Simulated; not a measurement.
# Pd4Zr4Si4, PBE: a self-consistent calculation at fixed positions

Program: an electronic-structure code (development build), plane waves with its own PAW datasets. The cell is a known structure type with other elements put in, at an estimated volume. It was generated, and needn't be a real material.

## Input

Lengths are in Å, energies in eV and positions fractional. Keys for the starting density, mixing and convergence are left out.

```yaml
crystal:
  lattice:
    - [6.542197, 0.0, 0.0]
    - [0.0, 3.869288, 0.0]
    - [0.0, 0.0, 7.476868]
  atoms:
    - { symbol: Pd, position: [0.14563, 0.25, 0.0638] }
    - { symbol: Pd, position: [0.35437, 0.75, 0.5638] }
    - { symbol: Pd, position: [0.64563, 0.25, 0.4362] }
    - { symbol: Pd, position: [0.85437, 0.75, 0.9362] }
    - { symbol: Zr, position: [0.02422, 0.25, 0.67823] }
    - { symbol: Zr, position: [0.47578, 0.75, 0.17823] }
    - { symbol: Zr, position: [0.52422, 0.25, 0.82177] }
    - { symbol: Zr, position: [0.97578, 0.75, 0.32177] }
    - { symbol: Si, position: [0.26297, 0.25, 0.37804] }
    - { symbol: Si, position: [0.23703, 0.75, 0.87804] }
    - { symbol: Si, position: [0.76297, 0.25, 0.12196] }
    - { symbol: Si, position: [0.73703, 0.75, 0.62196] }
kpoints:
  mp_grid: { grid: [3, 5, 3], shift: [0.5, 0.0, 0.0] }
magnetization:
  spin_polarized: false
scf:
  occupations: { method: gaussian, width: 0.1728 }
  lower_state_search: "off"
hamiltonian:
  pseudopotentials: { kind: paw }
  xc: pbe
basis:
  ecutwfc: 420
```

## Result

- Free energy: -47181.8770 eV per cell, -3931.8231 eV per atom (its zero depends on the PAW datasets)
- Energy extrapolated to zero smearing: -47181.8581 eV per cell
- Valence electrons: 136
- k-points at the start of the run: 12
- Spin: not polarised

Electrons near each atom are the smooth valence density's integral over a sphere (radii in Å: Pd 1.40, Zr 1.40, Si 1.40). The spheres may overlap, only waves up to 11 Å⁻¹ are summed, and the values aren't ionic charges.

| Atom | Electrons |
|---|---|
| Pd 1 | 17.65 |
| Pd 2 | 17.65 |
| Pd 3 | 17.65 |
| Pd 4 | 17.65 |
| Zr 5 | 10.13 |
| Zr 6 | 10.13 |
| Zr 7 | 10.13 |
| Zr 8 | 10.13 |
| Si 9 | 3.87 |
| Si 10 | 3.87 |
| Si 11 | 3.87 |
| Si 12 | 3.87 |

Long-wave Fourier components of the smooth valence density, as its integral over the cell times exp(-iG·r), in electrons:

| h k l | d, Å | Re | Im |
|---|---|---|---|
| 1 0 1 | 4.923 | 19.0 | 0.00 |
| 1 0 -1 | 4.923 | 19.0 | 0.00 |
| 0 0 2 | 3.738 | 19.4 | 0.00 |
| 0 1 1 | 3.436 | 0.32 | 0.00 |
| 0 1 -1 | 3.436 | -0.32 | 0.00 |
| 2 0 0 | 3.271 | 6.68 | 0.00 |
| 1 0 2 | 3.246 | -25.7 | 0.00 |
| 1 0 -2 | 3.246 | 25.7 | 0.00 |
| 1 1 1 | 3.042 | -29.5 | 0.00 |
| 1 1 -1 | 3.042 | -29.5 | 0.00 |
| 1 -1 1 | 3.042 | 29.5 | 0.00 |
| 1 -1 -1 | 3.042 | 29.5 | 0.00 |
| 2 0 1 | 2.997 | -10.7 | 0.00 |
| 2 0 -1 | 2.997 | 10.7 | 0.00 |

This state isn't known to be the ground state.
